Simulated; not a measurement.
# SnNbRh, PBE: a self-consistent calculation at fixed positions

Program: an electronic-structure code (development build), plane waves with its own PAW datasets. The cell is strained, with displaced atoms. It was generated, and needn't be a real material.

## Input

Lengths are in Å, energies in eV and positions fractional. Keys for the starting density, mixing and convergence are left out.

```yaml
crystal:
  lattice:
    - [-0.011356, 3.060675, 3.060406]
    - [3.05779, -0.023378, 3.072428]
    - [3.042573, 3.05748, -0.008161]
  atoms:
    - { symbol: Sn, position: [0.256991, 0.250229, 0.250185] }
    - { symbol: Nb, position: [0.987888, 0.006129, 0.005435] }
    - { symbol: Rh, position: [0.50934, 0.503173, 0.495665] }
kpoints:
  mp_grid: { grid: [5, 5, 5], shift: [0.0, 0.0, 0.0] }
magnetization:
  spin_polarized: false
scf:
  occupations: { method: fermi_dirac }
  lower_state_search: "off"
hamiltonian:
  pseudopotentials: { kind: paw }
  xc: pbe
basis:
  ecutwfc: 420
```

## Result

- Free energy: -16978.1959 eV per cell, -5659.3986 eV per atom (its zero depends on the PAW datasets)
- Energy extrapolated to zero smearing: -16978.1382 eV per cell
- Valence electrons: 44
- k-points at the start of the run: 63
- Spin: not polarised

Electrons near each atom are the smooth valence density's integral over a sphere (radii in Å: Sn 1.40, Nb 1.40, Rh 1.40). The spheres may overlap, only waves up to 11 Å⁻¹ are summed, and the values aren't ionic charges.

| Atom | Electrons |
|---|---|
| Sn 1 | 12.89 |
| Nb 2 | 11.34 |
| Rh 3 | 16.33 |

Long-wave Fourier components of the smooth valence density, as the integral over the cell of the density times exp(-iG·r), in electrons:

| h k l | d, Å | Re | Im |
|---|---|---|---|
| 0 1 0 | 3.559 | -4.20 | -9.36 |
| 1 0 0 | 3.541 | -4.61 | -7.92 |
| 0 0 1 | 3.536 | -4.19 | -9.86 |
| 1 1 1 | 3.523 | -3.73 | 9.87 |
| 1 0 1 | 3.071 | 9.45 | 0.33 |
| 1 1 0 | 3.070 | 9.43 | -0.22 |
| 0 1 1 | 3.056 | 9.39 | -0.40 |
| 0 1 -1 | 2.178 | 17.7 | -0.37 |
| 1 -1 0 | 2.175 | 17.6 | -0.05 |
| 1 2 1 | 2.167 | 17.5 | -0.96 |
| 1 0 -1 | 2.165 | 17.4 | -0.42 |
| 2 1 1 | 2.164 | 17.4 | -1.00 |
| 1 1 2 | 2.157 | 17.4 | -0.58 |
| 1 -1 1 | 1.859 | -2.87 | -4.29 |

This state isn't known to be the ground state.
